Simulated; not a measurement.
# Li4Cu4O12, PBE +U: a self-consistent calculation at fixed positions

Program: an electronic-structure code (development build), plane waves with its own PAW datasets. The cell is a known structure type with other elements put in, at an estimated volume. It was generated, and needn't be a real material.

## Input

Lengths are in Å, energies in eV and positions fractional. Keys for the starting density, mixing and convergence are left out.

```yaml
crystal:
  lattice:
    - [0.0, 8.90411841, 0.0]
    - [5.14079574, 0.0, 0.0]
    - [-2.57039787, 1.48401609, 4.48614149]
  atoms:
    - { symbol: Li, position: [0.375, 0.875, 0.75] }
    - { symbol: Li, position: [0.875, 0.375, 0.75] }
    - { symbol: Li, position: [0.125, 0.625, 0.25] }
    - { symbol: Li, position: [0.625, 0.125, 0.25] }
    - { symbol: Cu, position: [0.0, 0.0, 0.0], spin: 1.0 }
    - { symbol: Cu, position: [0.5, 0.5, 0.0], spin: 1.0 }
    - { symbol: Cu, position: [0.25, 0.25, 0.5], spin: 1.0 }
    - { symbol: Cu, position: [0.75, 0.75, 0.5], spin: 1.0 }
    - { symbol: O, position: [0.125, 0.0185, 0.2499] }
    - { symbol: O, position: [0.625, 0.5185, 0.2499] }
    - { symbol: O, position: [0.3218, 0.4282, 0.2499] }
    - { symbol: O, position: [0.8218, 0.9282, 0.2499] }
    - { symbol: O, position: [0.42825, 0.92815, 0.2499] }
    - { symbol: O, position: [0.92825, 0.42815, 0.2499] }
    - { symbol: O, position: [0.375, 0.4815, 0.7501] }
    - { symbol: O, position: [0.875, 0.9815, 0.7501] }
    - { symbol: O, position: [0.1782, 0.0718, 0.7501] }
    - { symbol: O, position: [0.6782, 0.5718, 0.7501] }
    - { symbol: O, position: [0.07175, 0.57185, 0.7501] }
    - { symbol: O, position: [0.57175, 0.07185, 0.7501] }
kpoints:
  mp_grid: { grid: [2, 4, 4], shift: [0.0, 0.0, 0.5] }
magnetization:
  spin_polarized: true
scf:
  occupations: { method: fermi_dirac }
hamiltonian:
  pseudopotentials: { kind: paw }
  xc: pbe
  hubbard:
    projectors: all-electron-ortho-atomic
    sites: [{ species: Cu, l: d, u_eff: 1.97 }]
basis:
  ecutwfc: 420
```

## Result

- Free energy: -34105.0363 eV per cell, -1705.2518 eV per atom (its zero depends on the PAW datasets)
- Energy extrapolated to zero smearing: -34104.8131 eV per cell
- Valence electrons: 160
- k-points at the start of the run: 16
- Spin: collinear
- Total spin moment of the cell: about 7.2 μB

Electrons near each atom are the smooth valence density's integral over a sphere (radii in Å: Li 1.40, Cu 1.40, O 0.95). The spheres may overlap, only waves up to 11 Å⁻¹ are summed, and the values aren't ionic charges. The spin moments are the program's own, from other spheres that don't overlap.

| Atom | Electrons | Spin moment, μB |
|---|---|---|
| Li 1 | 3.07 | 0.00 |
| Li 2 | 3.07 | 0.00 |
| Li 3 | 3.07 | 0.00 |
| Li 4 | 3.07 | 0.00 |
| Cu 5 | 19.51 | 0.19 |
| Cu 6 | 19.51 | 0.19 |
| Cu 7 | 19.50 | 0.20 |
| Cu 8 | 19.50 | 0.20 |
| O 9 | 5.47 | 0.49 |
| O 10 | 5.47 | 0.49 |
| O 11 | 5.47 | 0.48 |
| O 12 | 5.47 | 0.48 |
| O 13 | 5.47 | 0.48 |
| O 14 | 5.47 | 0.48 |
| O 15 | 5.47 | 0.49 |
| O 16 | 5.47 | 0.49 |
| O 17 | 5.47 | 0.48 |
| O 18 | 5.47 | 0.48 |
| O 19 | 5.47 | 0.48 |
| O 20 | 5.47 | 0.48 |

Long-wave Fourier components of the smooth valence density, as its integral over the cell times exp(-iG·r), in electrons:

| h k l | d, Å | Re | Im |
|---|---|---|---|
| 0 0 1 | 4.486 | 0.04 | 0.00 |
| 1 1 -1 | 3.713 | 65.0 | 0.00 |
| 1 -1 0 | 3.713 | 65.0 | 0.00 |
| 2 0 1 | 3.713 | 65.0 | 0.00 |
| 2 0 -1 | 2.684 | 52.2 | 0.00 |
| 1 1 1 | 2.684 | 52.2 | 0.00 |
| 1 -1 2 | 2.684 | 52.2 | 0.00 |
| 0 2 -1 | 2.570 | 38.9 | 0.00 |
| 3 1 0 | 2.570 | 39.0 | 0.00 |
| 3 -1 1 | 2.570 | 39.0 | 0.00 |
| 0 0 2 | 2.243 | 1.60 | 0.00 |
| 3 1 -1 | 2.230 | 29.9 | 0.00 |
| 3 -1 0 | 2.230 | -29.9 | 0.00 |
| 0 2 0 | 2.230 | 29.9 | 0.00 |

This state isn't known to be the ground state.
